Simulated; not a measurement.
# H2SeSnOYb3, r2SCAN: a self-consistent calculation at fixed positions

Program: an electronic-structure code (development build), plane waves with its own PAW datasets. The cell is a stack of two films. It was generated, and needn't be a real material.

## Input

Lengths are in Å, energies in eV and positions fractional. Keys for the starting density, mixing and convergence are left out.

```yaml
crystal:
  lattice:
    - [4.441432, 0.030065, 0.036147]
    - [0.030065, 4.440287, 0.016024]
    - [0.067513, 0.029929, 8.199692]
  atoms:
    - { symbol: H, position: [0.444715, 0.194829, 0.213737] }
    - { symbol: H, position: [0.923987, 0.734434, 0.258163] }
    - { symbol: Se, position: [0.423773, 0.687413, 0.03334] }
    - { symbol: Sn, position: [0.203427, 0.006206, 0.860696] }
    - { symbol: O, position: [0.662128, 0.489194, 0.524641] }
    - { symbol: Yb, position: [0.713153, 0.988442, 0.511963] }
    - { symbol: Yb, position: [0.75594, 0.499629, 0.835092] }
    - { symbol: Yb, position: [0.269803, 0.526366, 0.518926] }
kpoints:
  mp_grid: { grid: [4, 4, 3], shift: [0.5, 0.0, 0.5] }
magnetization:
  spin_polarized: false
scf:
  occupations: { method: fermi_dirac, width: 0.0322 }
  lower_state_search: standard
hamiltonian:
  pseudopotentials: { kind: paw }
  xc: r2scan
basis:
  ecutwfc: 500
```

## Result

- Free energy: -53533.3723 eV per cell, -6691.6715 eV per atom (its zero depends on the PAW datasets)
- Energy extrapolated to zero smearing: -53533.3580 eV per cell
- Valence electrons: 110
- k-points at the start of the run: 24
- Spin: not polarised

Electrons near each atom are the smooth valence density's integral over a sphere (radii in Å: H 0.66, Se 1.40, Sn 1.40, O 0.95, Yb 1.40). The spheres may overlap, only waves up to 11 Å⁻¹ are summed, and the values aren't ionic charges.

| Atom | Electrons |
|---|---|
| H 1 | 0.51 |
| H 2 | 0.55 |
| Se 3 | 15.39 |
| Sn 4 | 12.58 |
| O 5 | 5.96 |
| Yb 6 | 22.19 |
| Yb 7 | 22.33 |
| Yb 8 | 22.87 |

Long-wave Fourier components of the smooth valence density, as its integral over the cell times exp(-iG·r), in electrons:

| h k l | d, Å | Re | Im |
|---|---|---|---|
| 0 0 1 | 8.199 | -15.8 | 29.3 |
| 1 0 0 | 4.441 | -17.7 | 7.64 |
| 0 1 0 | 4.440 | -18.9 | 16.2 |
| 0 0 2 | 4.099 | 41.2 | 12.3 |
| 1 0 1 | 3.932 | -9.40 | -2.25 |
| 0 1 1 | 3.916 | -0.66 | -2.53 |
| 0 1 -1 | 3.893 | -5.47 | 16.0 |
| 1 0 -1 | 3.878 | 10.0 | -10.2 |
| 1 1 0 | 3.161 | 11.8 | -2.57 |
| 1 -1 0 | 3.119 | 0.38 | 14.2 |
| 1 0 2 | 3.037 | -27.2 | 1.43 |
| 0 1 2 | 3.023 | 3.28 | 10.7 |
| 0 1 -2 | 3.001 | -6.32 | 15.0 |
| 1 0 -2 | 2.988 | -8.44 | -16.4 |

This state isn't known to be the ground state.
